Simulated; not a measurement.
# Y4Tl4S8, PBE: a self-consistent calculation at fixed positions

Program: an electronic-structure code (development build), plane waves with its own PAW datasets. The cell is a slab in vacuum. It was generated, and needn't be a real material.

## Input

Lengths are in Å, energies in eV and positions fractional. Keys for the starting density, mixing and convergence are left out.

```yaml
crystal:
  lattice:
    - [3.754269, 0.0, 0.0]
    - [-2.137377, -7.388573, 0.0]
    - [0.0, 0.0, 22.008279]
  atoms:
    - { symbol: "Y", position: [0.271653, 0.525175, 0.054007] }
    - { symbol: "Y", position: [0.83741, 0.606897, 0.203313] }
    - { symbol: "Y", position: [0.374753, 0.654289, 0.351118] }
    - { symbol: "Y", position: [0.892117, 0.717064, 0.513219] }
    - { symbol: Tl, position: [0.623736, 0.079318, 0.130075] }
    - { symbol: Tl, position: [0.126023, 0.133799, 0.277649] }
    - { symbol: Tl, position: [0.638478, 0.188663, 0.429392] }
    - { symbol: Tl, position: [0.216203, 0.25354, 0.576815] }
    - { symbol: S, position: [0.926936, 0.725385, 0.099599] }
    - { symbol: S, position: [0.432665, 0.815267, 0.250747] }
    - { symbol: S, position: [0.968654, 0.876624, 0.3996] }
    - { symbol: S, position: [0.472935, 0.940331, 0.549304] }
    - { symbol: S, position: [0.707803, 0.329808, 0.011222] }
    - { symbol: S, position: [0.220678, 0.364808, 0.155931] }
    - { symbol: S, position: [0.741633, 0.435896, 0.317316] }
    - { symbol: S, position: [0.286557, 0.48634, 0.469847] }
kpoints:
  mp_grid: { grid: [5, 3, 1], shift: [0.5, 0.5, 0.0] }
magnetization:
  spin_polarized: false
scf:
  occupations: { method: fermi_dirac }
  lower_state_search: "off"
hamiltonian:
  pseudopotentials: { kind: paw }
  xc: pbe
basis:
  ecutwfc: 420
```

## Result

- Free energy: -68407.4069 eV per cell, -4275.4629 eV per atom (its zero depends on the PAW datasets)
- Energy extrapolated to zero smearing: -68407.3707 eV per cell
- Valence electrons: 144
- k-points at the start of the run: 8
- Spin: not polarised

Electrons near each atom are the smooth valence density's integral over a sphere (radii in Å: Y 1.40, Tl 1.40, S 1.32). The spheres may overlap, only waves up to 11 Å⁻¹ are summed, and the values aren't ionic charges.

| Atom | Electrons |
|---|---|
| Y 1 | 9.14 |
| Y 2 | 9.03 |
| Y 3 | 9.05 |
| Y 4 | 8.92 |
| Tl 5 | 11.21 |
| Tl 6 | 11.20 |
| Tl 7 | 11.22 |
| Tl 8 | 11.18 |
| S 9 | 5.53 |
| S 10 | 5.50 |
| S 11 | 5.39 |
| S 12 | 5.37 |
| S 13 | 5.35 |
| S 14 | 5.44 |
| S 15 | 5.47 |
| S 16 | 5.40 |

Long-wave Fourier components of the smooth valence density, as its integral over the cell times exp(-iG·r), in electrons:

| h k l | d, Å | Re | Im |
|---|---|---|---|
| 0 0 1 | 22.008 | -24.8 | -66.2 |
| 0 0 2 | 11.004 | 16.5 | -15.5 |
| 0 1 0 | 7.389 | -8.20 | -7.39 |
| 0 0 3 | 7.336 | -12.3 | -4.03 |
| 0 1 1 | 7.004 | -5.78 | 4.02 |
| 0 1 -1 | 7.004 | -13.4 | -3.16 |
| 0 1 2 | 6.134 | -11.5 | -3.85 |
| 0 1 -2 | 6.134 | -1.11 | -5.09 |
| 0 0 4 | 5.502 | 0.52 | -16.9 |
| 0 1 3 | 5.206 | -3.76 | 0.85 |
| 0 1 -3 | 5.206 | -10.4 | -10.1 |
| 0 1 4 | 4.413 | -6.68 | 8.50 |
| 0 1 -4 | 4.413 | -7.97 | 1.70 |
| 0 0 5 | 4.402 | -1.83 | 3.91 |

This state isn't known to be the ground state.
